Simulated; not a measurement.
# Au2I6S2, r2SCAN: a self-consistent calculation at fixed positions

Program: an electronic-structure code (development build), plane waves with its own PAW datasets. The cell is a known structure type with other elements put in, then strained and with its atoms displaced. It was generated, and needn't be a real material.

## Input

Lengths are in Å, energies in eV and positions fractional. Keys for the starting density, mixing and convergence are left out.

```yaml
crystal:
  lattice:
    - [-0.004445, 7.858024, -0.033132]
    - [7.90097, -0.004445, 0.0349]
    - [3.922791, 3.95097, -5.793178]
  atoms:
    - { symbol: Au, position: [0.021216, 0.011013, 0.999341] }
    - { symbol: Au, position: [0.496133, 0.507332, 0.024184] }
    - { symbol: I, position: [0.231493, 0.243207, 0.996495] }
    - { symbol: I, position: [0.224766, 0.767768, 0.013743] }
    - { symbol: I, position: [0.776061, 0.789033, 0.992993] }
    - { symbol: I, position: [0.77287, 0.226127, 0.012076] }
    - { symbol: I, position: [0.71099, 0.701683, 0.58546] }
    - { symbol: I, position: [0.303059, 0.276128, 0.425592] }
    - { symbol: S, position: [0.730419, 0.261709, 0.512486] }
    - { symbol: S, position: [0.234884, 0.768354, 0.500198] }
kpoints:
  mp_grid: { grid: [3, 3, 3], shift: [0.0, 0.0, 0.5] }
magnetization:
  spin_polarized: false
scf:
  occupations: { method: fermi_dirac }
  lower_state_search: "off"
hamiltonian:
  pseudopotentials: { kind: paw }
  xc: r2scan
total_charge: -1
basis:
  ecutwfc: 500
```

## Result

- Free energy: -73293.9072 eV per cell, -7329.3907 eV per atom (its zero depends on the PAW datasets)
- Energy extrapolated to zero smearing: -73293.6122 eV per cell
- Valence electrons: 153
- k-points at the start of the run: 14
- Spin: not polarised

Electrons near each atom are the smooth valence density's integral over a sphere (radii in Å: Au 1.40, I 1.40, S 1.32). The spheres may overlap, only waves up to 11 Å⁻¹ are summed, and the values aren't ionic charges.

| Atom | Electrons |
|---|---|
| Au 1 | 18.15 |
| Au 2 | 18.11 |
| I 3 | 15.16 |
| I 4 | 15.15 |
| I 5 | 15.09 |
| I 6 | 15.10 |
| I 7 | 15.10 |
| I 8 | 15.23 |
| S 9 | 4.80 |
| S 10 | 4.80 |

Long-wave Fourier components of the smooth valence density, as its integral over the cell times exp(-iG·r), in electrons:

| h k l | d, Å | Re | Im |
|---|---|---|---|
| 0 1 0 | 6.555 | 1.42 | -1.24 |
| 1 0 1 | 6.529 | 1.60 | 0.17 |
| 0 1 1 | 6.501 | 0.53 | 1.39 |
| 1 0 0 | 6.478 | -0.15 | -2.33 |
| 0 0 1 | 5.794 | 55.3 | -2.54 |
| 1 -1 0 | 5.574 | 52.3 | -2.50 |
| 1 1 1 | 5.568 | 52.0 | -5.06 |
| 1 -1 1 | 4.042 | 14.5 | 7.43 |
| 1 1 0 | 4.015 | 15.3 | 0.01 |
| 1 1 2 | 4.014 | 13.5 | -8.76 |
| 1 -1 -1 | 3.993 | 15.3 | 5.05 |
| 0 2 1 | 3.950 | 12.2 | 0.56 |
| 2 0 1 | 3.929 | 12.0 | -4.90 |
| 0 1 -1 | 3.482 | 21.1 | -0.92 |

This state isn't known to be the ground state.
